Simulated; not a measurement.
# Co2C2O6, RPBE: a self-consistent calculation at fixed positions

Program: an electronic-structure code (development build), plane waves with its own PAW datasets. The cell matches entry 1548825 of the Crystallography Open Database, at 1.048 times its volume per atom.

## Input

Lengths are in Å, energies in eV and positions fractional. Keys for the starting density, mixing and convergence are left out.

```yaml
crystal:
  lattice:
    - [2.36746553, 1.36686118, 5.06591307]
    - [-2.36746553, 1.36686118, 5.06591307]
    - [0.0, -2.73371221, 5.06591307]
  atoms:
    - { symbol: Co, position: [0.0, 0.0, 0.0] }
    - { symbol: Co, position: [0.5, 0.5, 0.5] }
    - { symbol: C, position: [0.25, 0.25, 0.25] }
    - { symbol: C, position: [0.75, 0.75, 0.75] }
    - { symbol: O, position: [0.5266, 0.9734, 0.25] }
    - { symbol: O, position: [0.25, 0.5266, 0.9734] }
    - { symbol: O, position: [0.9734, 0.25, 0.5266] }
    - { symbol: O, position: [0.4734, 0.0266, 0.75] }
    - { symbol: O, position: [0.75, 0.4734, 0.0266] }
    - { symbol: O, position: [0.0266, 0.75, 0.4734] }
kpoints:
  mp_grid: { grid: [5, 5, 5], shift: [0.0, 0.0, 0.0] }
magnetization:
  spin_polarized: false
scf:
  occupations: { method: fermi_dirac, width: 0.0191 }
  lower_state_search: "off"
hamiltonian:
  pseudopotentials: { kind: paw }
  xc: rpbe
basis:
  ecutwfc: 420
```

## Result

- Free energy: -14175.9634 eV per cell, -1417.5963 eV per atom (its zero depends on the PAW datasets)
- Energy extrapolated to zero smearing: -14175.9569 eV per cell
- Valence electrons: 78
- k-points at the start of the run: 19
- Spin: not polarised

Electrons near each atom are the smooth valence density's integral over a sphere (radii in Å: Co 1.39, C 1.06, O 0.95). The spheres may overlap, only waves up to 11 Å⁻¹ are summed, and the values aren't ionic charges.

| Atom | Electrons |
|---|---|
| Co 1 | 16.38 |
| Co 2 | 16.38 |
| C 3 | 5.69 |
| C 4 | 5.69 |
| O 5 | 5.90 |
| O 6 | 5.90 |
| O 7 | 5.90 |
| O 8 | 5.90 |
| O 9 | 5.90 |
| O 10 | 5.90 |

Long-wave Fourier components of the smooth valence density, as its integral over the cell times exp(-iG·r), in electrons:

| h k l | d, Å | Re | Im |
|---|---|---|---|
| 0 1 1 | 3.609 | 15.8 | 0.00 |
| 1 0 1 | 3.609 | 15.8 | 0.00 |
| 1 1 0 | 3.609 | 15.8 | 0.00 |
| 1 1 2 | 2.787 | 33.3 | 0.00 |
| 1 2 1 | 2.787 | 33.3 | 0.00 |
| 2 1 1 | 2.787 | 33.3 | 0.00 |
| 2 2 2 | 2.533 | -3.89 | 0.00 |
| 0 1 -1 | 2.368 | 15.4 | 0.00 |
| 1 0 -1 | 2.368 | 15.4 | 0.00 |
| 1 -1 0 | 2.368 | 15.4 | 0.00 |
| 0 1 2 | 2.145 | -15.1 | 0.00 |
| 0 2 1 | 2.145 | 15.1 | 0.00 |
| 1 0 2 | 2.145 | 15.1 | 0.00 |
| 2 0 1 | 2.145 | -15.1 | 0.00 |

This state isn't known to be the ground state.
